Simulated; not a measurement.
# B8Na8, BLYP: a self-consistent calculation at fixed positions

Program: an electronic-structure code (development build), plane waves with its own PAW datasets. The cell is a known structure type with other elements put in, at an estimated volume. It was generated, and needn't be a real material.

## Input

Lengths are in Å, energies in eV and positions fractional. Keys for the starting density, mixing and convergence are left out.

```yaml
crystal:
  lattice:
    - [0.0, 6.01127, 0.0]
    - [5.58108, -3.005635, 0.0]
    - [-0.639921, 3.005635, -8.950898]
  atoms:
    - { symbol: B, position: [0.35321, 0.93379, 0.81219] }
    - { symbol: B, position: [0.23161, 0.56621, 0.68781] }
    - { symbol: B, position: [0.64679, 0.06621, 0.18781] }
    - { symbol: B, position: [0.76839, 0.43379, 0.31219] }
    - { symbol: B, position: [0.13678, 0.83853, 0.64345] }
    - { symbol: B, position: [0.9417, 0.66147, 0.85655] }
    - { symbol: B, position: [0.86322, 0.16147, 0.35655] }
    - { symbol: B, position: [0.0583, 0.33853, 0.14345] }
    - { symbol: Na, position: [0.68847, 0.34197, 0.64117] }
    - { symbol: Na, position: [0.98767, 0.15803, 0.85883] }
    - { symbol: Na, position: [0.31153, 0.65803, 0.35883] }
    - { symbol: Na, position: [0.01233, 0.84197, 0.14117] }
    - { symbol: Na, position: [0.46282, 0.69074, 0.95332] }
    - { symbol: Na, position: [0.7254, 0.80926, 0.54668] }
    - { symbol: Na, position: [0.53718, 0.30926, 0.04668] }
    - { symbol: Na, position: [0.2746, 0.19074, 0.45332] }
kpoints:
  mp_grid: { grid: [4, 3, 2], shift: [0.5, 0.0, 0.5] }
magnetization:
  spin_polarized: false
scf:
  occupations: { method: cold, width: 0.0163 }
  lower_state_search: "off"
hamiltonian:
  pseudopotentials: { kind: paw }
  xc: blyp
basis:
  ecutwfc: 420
```

## Result

- Free energy: -13150.1356 eV per cell, -821.8835 eV per atom (its zero depends on the PAW datasets)
- Energy extrapolated to zero smearing: -13150.1357 eV per cell
- Valence electrons: 96
- k-points at the start of the run: 12
- Spin: not polarised

Electrons near each atom are the smooth valence density's integral over a sphere (radii in Å: B 1.15, Na 1.40). The spheres may overlap, only waves up to 11 Å⁻¹ are summed, and the values aren't ionic charges.

| Atom | Electrons |
|---|---|
| B 1 | 2.30 |
| B 2 | 2.30 |
| B 3 | 2.30 |
| B 4 | 2.30 |
| B 5 | 2.32 |
| B 6 | 2.32 |
| B 7 | 2.32 |
| B 8 | 2.32 |
| Na 9 | 8.27 |
| Na 10 | 8.27 |
| Na 11 | 8.27 |
| Na 12 | 8.27 |
| Na 13 | 8.31 |
| Na 14 | 8.32 |
| Na 15 | 8.31 |
| Na 16 | 8.32 |

Long-wave Fourier components of the smooth valence density, as its integral over the cell times exp(-iG·r), in electrons:

| h k l | d, Å | Re | Im |
|---|---|---|---|
| 1 0 0 | 5.120 | -2.93 | 0.00 |
| 1 -1 1 | 5.120 | -2.95 | 0.00 |
| 1 0 1 | 5.027 | -5.83 | 0.00 |
| 1 -1 0 | 5.027 | 5.84 | 0.00 |
| 0 1 -1 | 4.886 | -2.60 | 0.00 |
| 0 1 1 | 4.583 | 2.84 | 0.00 |
| 0 0 2 | 4.475 | 11.6 | 0.00 |
| 1 0 -1 | 4.027 | 7.77 | 0.00 |
| 1 -1 2 | 4.027 | -7.78 | 0.00 |
| 1 0 2 | 3.893 | 1.70 | 0.00 |
| 1 -1 -1 | 3.893 | 1.72 | 0.00 |
| 1 1 0 | 3.143 | 16.4 | 0.00 |
| 1 -2 1 | 3.143 | -16.5 | 0.00 |
| 1 1 1 | 3.078 | 23.9 | 0.00 |

This state isn't known to be the ground state.
